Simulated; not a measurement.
# NH3, a composed functional: a self-consistent calculation at fixed positions

Program: an electronic-structure code (development build), plane waves with its own PAW datasets. The system is an isolated atom, molecule or cluster in a periodic box.

## Input

Lengths are in Å, energies in eV and positions fractional. Keys for the starting density, mixing and convergence are left out.

```yaml
crystal:
  lattice:
    - [11.396691, 0.0, 0.0]
    - [0.0, 10.723379, 0.0]
    - [0.0, 0.0, 11.323478]
  atoms:
    - { symbol: "N", position: [0.48184386, 0.537991325, 0.471393502] }
    - { symbol: H, position: [0.565286601, 0.533418147, 0.447185468] }
    - { symbol: H, position: [0.483265298, 0.515010295, 0.56247593] }
    - { symbol: H, position: [0.434713399, 0.462008675, 0.43752407] }
kpoints:
  mp_grid: { grid: [1, 1, 1], shift: [0.0, 0.0, 0.0] }
magnetization:
  spin_polarized: false
scf:
  occupations: { method: gaussian, width: 0.0131 }
  lower_state_search: "off"
hamiltonian:
  pseudopotentials: { kind: paw }
  xc: { exchange: { rpw86: 0.2, b88: 0.8 }, correlation: pbe }
basis:
  ecutwfc: 420
```

## Result

- Free energy: -434.6195 eV per cell, -108.6549 eV per atom (its zero depends on the PAW datasets)
- Energy extrapolated to zero smearing: -434.6195 eV per cell
- Valence electrons: 8
- k-points at the start of the run: 1
- Spin: not polarised

Electrons near each atom are the smooth valence density's integral over a sphere (radii in Å: N 1.02, H 0.66). The spheres may overlap, only waves up to 11 Å⁻¹ are summed, and the values aren't ionic charges.

| Atom | Electrons |
|---|---|
| N 1 | 5.39 |
| H 2 | 1.01 |
| H 3 | 0.89 |
| H 4 | 0.91 |

Long-wave Fourier components of the smooth valence density, as its integral over the cell times exp(-iG·r), in electrons:

| h k l | d, Å | Re | Im |
|---|---|---|---|
| 1 0 0 | 11.397 | -7.58 | -0.72 |
| 0 0 1 | 11.323 | -7.51 | -1.22 |
| 0 1 0 | 10.723 | -7.48 | 1.35 |
| 1 0 1 | 8.033 | 7.01 | 1.81 |
| 1 0 -1 | 8.033 | 7.22 | -0.47 |
| 1 1 0 | 7.810 | 7.16 | -0.63 |
| 1 -1 0 | 7.810 | 7.03 | 1.96 |
| 0 1 1 | 7.786 | 7.22 | -0.15 |
| 0 1 -1 | 7.786 | 6.83 | -2.42 |
| 1 1 1 | 6.429 | -6.82 | -0.43 |
| 1 1 -1 | 6.429 | -6.64 | 1.65 |
| 1 -1 1 | 6.429 | -6.32 | -2.92 |
| 1 -1 -1 | 6.429 | -6.89 | -0.78 |
| 2 0 0 | 5.698 | 6.47 | 1.28 |

This state isn't known to be the ground state.
